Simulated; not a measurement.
# Cu, PBE: a self-consistent calculation at fixed positions

Program: an electronic-structure code (development build), plane waves with its own PAW datasets. The system is an isolated atom, molecule or cluster in a periodic box.

## Input

Lengths are in Å, energies in eV and positions fractional. Keys for the starting density, mixing and convergence are left out.

```yaml
crystal:
  lattice:
    - [11.896346, 0.0, 0.0]
    - [0.0, 8.696343, 0.0]
    - [0.0, 0.0, 9.222774]
  atoms:
    - { symbol: Cu, position: [0.891444, 0.984114, 0.211675] }
kpoints:
  mp_grid: { grid: [1, 1, 1], shift: [0.0, 0.0, 0.0] }
magnetization:
  spin_polarized: false
scf:
  occupations: { method: gaussian, width: 0.0278 }
  lower_state_search: "off"
hamiltonian:
  pseudopotentials: { kind: paw }
  xc: pbe
basis:
  ecutwfc: 420
```

## Result

- Free energy: -6621.4384 eV per cell, -6621.4384 eV per atom (its zero depends on the PAW datasets)
- Energy extrapolated to zero smearing: -6621.4306 eV per cell
- Valence electrons: 19
- k-points at the start of the run: 1
- Spin: not polarised

Electrons near each atom are the smooth valence density's integral over a sphere (radii in Å: Cu 1.40). The spheres may overlap, only waves up to 11 Å⁻¹ are summed, and the values aren't ionic charges.

| Atom | Electrons |
|---|---|
| Cu 1 | 17.91 |

Long-wave Fourier components of the smooth valence density, as its integral over the cell times exp(-iG·r), in electrons:

| h k l | d, Å | Re | Im |
|---|---|---|---|
| 1 0 0 | 11.896 | 14.4 | 11.7 |
| 0 0 1 | 9.223 | 4.38 | -17.8 |
| 0 1 0 | 8.696 | 18.2 | 1.82 |
| 1 0 1 | 7.289 | 14.3 | -10.9 |
| 1 0 -1 | 7.289 | -7.68 | 16.3 |
| 1 1 0 | 7.021 | 12.7 | 12.6 |
| 1 -1 0 | 7.021 | 15.0 | 9.86 |
| 0 1 1 | 6.327 | 5.91 | -16.7 |
| 0 1 -1 | 6.327 | 2.49 | 17.5 |
| 2 0 0 | 5.948 | 3.60 | 17.2 |
| 1 1 1 | 5.586 | 14.8 | -9.06 |
| 1 1 -1 | 5.586 | -8.95 | 14.9 |
| 1 -1 1 | 5.586 | 12.7 | -11.8 |
| 1 -1 -1 | 5.586 | -5.82 | 16.4 |

This state isn't known to be the ground state.
